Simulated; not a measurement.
# Ag2, LDA: a self-consistent calculation at fixed positions

Program: an electronic-structure code (development build), plane waves with its own PAW datasets. The cell matches entry 1509145 of the Crystallography Open Database, at 1.022 times its volume per atom.

## Input

Lengths are in Å, energies in eV and positions fractional. Keys for the starting density, mixing and convergence are left out.

```yaml
crystal:
  lattice:
    - [2.95107669, 0.0, 0.0]
    - [-1.47553834, 2.55570292, 0.0]
    - [0.0, 0.0, 4.82445643]
  atoms:
    - { symbol: Ag, position: [0.3333, 0.6667, 0.25] }
    - { symbol: Ag, position: [0.6666, 0.3333, 0.75] }
kpoints:
  mp_grid: { grid: [7, 7, 4], shift: [0.0, 0.0, 0.5] }
magnetization:
  spin_polarized: false
scf:
  occupations: { method: fermi_dirac, width: 0.0274 }
  lower_state_search: "off"
hamiltonian:
  pseudopotentials: { kind: paw }
  xc: lda
basis:
  ecutwfc: 420
```

## Result

- Free energy: -14916.1698 eV per cell, -7458.0849 eV per atom (its zero depends on the PAW datasets)
- Energy extrapolated to zero smearing: -14916.1687 eV per cell
- Valence electrons: 38
- k-points at the start of the run: 32
- Spin: not polarised

Electrons near each atom are the smooth valence density's integral over a sphere (radii in Å: Ag 1.40). The spheres may overlap, only waves up to 11 Å⁻¹ are summed, and the values aren't ionic charges.

| Atom | Electrons |
|---|---|
| Ag 1 | 18.03 |
| Ag 2 | 18.03 |

Long-wave Fourier components of the smooth valence density, as its integral over the cell times exp(-iG·r), in electrons:

| h k l | d, Å | Re | Im |
|---|---|---|---|
| 1 0 0 | 2.556 | -11.0 | 0.00 |
| 1 -1 0 | 2.556 | -11.0 | 0.00 |
| 0 1 0 | 2.556 | -11.0 | 0.00 |
| 0 0 2 | 2.412 | -20.8 | 0.00 |
| 1 0 1 | 2.258 | -16.8 | -0.01 |
| 1 0 -1 | 2.258 | 16.8 | 0.01 |
| 1 -1 1 | 2.258 | 16.8 | 0.01 |
| 1 -1 -1 | 2.258 | -16.8 | -0.01 |
| 0 1 1 | 2.258 | 16.8 | 0.00 |
| 0 1 -1 | 2.258 | -16.8 | 0.00 |
| 1 0 2 | 1.754 | 6.85 | 0.00 |
| 1 0 -2 | 1.754 | 6.85 | 0.00 |
| 1 -1 2 | 1.754 | 6.85 | 0.00 |
| 1 -1 -2 | 1.754 | 6.85 | 0.00 |

This state isn't known to be the ground state.
